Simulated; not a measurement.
# BaSm2NiO5, a composed functional: a self-consistent calculation at fixed positions

Program: an electronic-structure code (development build), plane waves with its own PAW datasets. The cell is strained, with displaced atoms. It was generated, and needn't be a real material.

## Input

Lengths are in Å, energies in eV and positions fractional. Keys for the starting density, mixing and convergence are left out.

```yaml
crystal:
  lattice:
    - [-0.11758, 5.8889, 0.042836]
    - [3.761978, -0.076176, -0.141539]
    - [2.037136, 2.864219, -5.889612]
  atoms:
    - { symbol: Ba, position: [0.001307, 0.004459, 0.992154] }
    - { symbol: Sm, position: [0.695702, 0.186969, 0.614211] }
    - { symbol: Sm, position: [0.304375, 0.756706, 0.412281] }
    - { symbol: Ni, position: [0.510812, 0.488313, 0.013918] }
    - { symbol: O, position: [0.128471, 0.390902, 0.259516] }
    - { symbol: O, position: [0.597944, 0.364229, 0.281067] }
    - { symbol: O, position: [0.885134, 0.669086, 0.69938] }
    - { symbol: O, position: [0.409769, 0.661984, 0.705559] }
    - { symbol: O, position: [0.51579, 0.011481, 0.983688] }
kpoints:
  mp_grid: { grid: [4, 5, 3], shift: [0.0, 0.5, 0.5] }
magnetization:
  spin_polarized: false
scf:
  occupations: { method: fermi_dirac, width: 0.0143 }
  lower_state_search: "off"
hamiltonian:
  pseudopotentials: { kind: paw }
  xc:
    exchange: { pbe: { weight: 1.0, kappa: 0.862, mu: 0.1813 } }
    correlation: pbe
basis:
  ecutwfc: 420
```

## Result

- Free energy: -30964.0984 eV per cell, -3440.4554 eV per atom (its zero depends on the PAW datasets)
- Energy extrapolated to zero smearing: -30964.0786 eV per cell
- Valence electrons: 90
- k-points at the start of the run: 31
- Spin: not polarised

Electrons near each atom are the smooth valence density's integral over a sphere (radii in Å: Ba 1.40, Sm 1.40, Ni 1.38, O 0.95). The spheres may overlap, only waves up to 11 Å⁻¹ are summed, and the values aren't ionic charges.

| Atom | Electrons |
|---|---|
| Ba 1 | 7.37 |
| Sm 2 | 13.89 |
| Sm 3 | 13.80 |
| Ni 4 | 18.14 |
| O 5 | 5.57 |
| O 6 | 5.62 |
| O 7 | 5.62 |
| O 8 | 5.63 |
| O 9 | 5.74 |

Long-wave Fourier components of the smooth valence density, as its integral over the cell times exp(-iG·r), in electrons:

| h k l | d, Å | Re | Im |
|---|---|---|---|
| 0 0 1 | 5.828 | 3.36 | 0.85 |
| 1 0 0 | 5.279 | -24.6 | 1.46 |
| 1 0 1 | 5.228 | -22.9 | 2.70 |
| 0 1 1 | 3.651 | -9.61 | 1.89 |
| 0 1 0 | 3.497 | -12.9 | 0.89 |
| 1 0 -1 | 3.261 | 2.64 | 1.10 |
| 1 0 2 | 3.224 | 1.03 | 0.19 |
| 1 -1 0 | 3.222 | -4.15 | 1.60 |
| 1 1 1 | 3.109 | -3.45 | -2.55 |
| 2 0 1 | 2.942 | 20.0 | -5.06 |
| 0 0 2 | 2.914 | 9.85 | -4.70 |
| 1 -1 -1 | 2.907 | 24.1 | -1.40 |
| 1 1 2 | 2.807 | 23.7 | -1.64 |
| 0 1 2 | 2.804 | -4.39 | 2.51 |

This state isn't known to be the ground state.
